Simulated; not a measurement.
# Zn2C3, a composed functional: a self-consistent calculation at fixed positions

Program: an electronic-structure code (development build), plane waves with its own PAW datasets. The cell is a known structure type with other elements put in, then strained and with its atoms displaced. It was generated, and needn't be a real material.

## Input

Lengths are in Å, energies in eV and positions fractional. Keys for the starting density, mixing and convergence are left out.

```yaml
crystal:
  lattice:
    - [2.361391, 2.329307, 0.011082]
    - [2.368556, -2.336672, 0.011553]
    - [-1.224048, 0.002354, -4.693432]
  atoms:
    - { symbol: Zn, position: [0.84258, 0.820903, 0.218289] }
    - { symbol: Zn, position: [0.162774, 0.181598, 0.735599] }
    - { symbol: C, position: [0.286317, 0.284876, 0.247258] }
    - { symbol: C, position: [0.740083, 0.707958, 0.768077] }
    - { symbol: C, position: [0.450567, 0.576744, 0.518237] }
kpoints:
  mp_grid: { grid: [6, 6, 4], shift: [0.0, 0.5, 0.5] }
magnetization:
  spin_polarized: false
scf:
  occupations: { method: fermi_dirac }
  lower_state_search: "off"
hamiltonian:
  pseudopotentials: { kind: paw }
  xc: { exchange: r2scan, correlation: pbe }
basis:
  ecutwfc: 500
```

## Result

- Free energy: -7400.0856 eV per cell, -1480.0171 eV per atom (its zero depends on the PAW datasets)
- Energy extrapolated to zero smearing: -7400.0776 eV per cell
- Valence electrons: 36
- k-points at the start of the run: 72
- Spin: not polarised

Electrons near each atom are the smooth valence density's integral over a sphere (radii in Å: Zn 1.40, C 1.06). The spheres may overlap, only waves up to 11 Å⁻¹ are summed, and the values aren't ionic charges.

| Atom | Electrons |
|---|---|
| Zn 1 | 11.44 |
| Zn 2 | 11.39 |
| C 3 | 3.89 |
| C 4 | 4.09 |
| C 5 | 4.28 |

Long-wave Fourier components of the smooth valence density, as its integral over the cell times exp(-iG·r), in electrons:

| h k l | d, Å | Re | Im |
|---|---|---|---|
| 0 0 1 | 4.688 | -1.53 | 0.47 |
| 0 1 0 | 3.270 | 4.09 | 1.03 |
| 1 0 0 | 3.260 | 6.42 | -0.80 |
| 0 1 -1 | 2.949 | -7.97 | 1.80 |
| 1 0 -1 | 2.941 | -6.79 | 2.95 |
| 0 1 1 | 2.477 | 11.6 | 0.97 |
| 1 0 1 | 2.473 | 11.0 | 2.52 |
| 0 0 2 | 2.344 | -15.5 | -4.21 |
| 1 -1 0 | 2.333 | 18.7 | 0.64 |
| 1 1 -1 | 2.300 | -15.2 | 2.23 |
| 1 1 0 | 2.286 | -9.08 | 0.08 |
| 0 1 -2 | 2.096 | -6.93 | 2.41 |
| 1 0 -2 | 2.094 | -8.33 | 1.85 |
| 1 -1 1 | 2.089 | -1.55 | -0.87 |

This state isn't known to be the ground state.
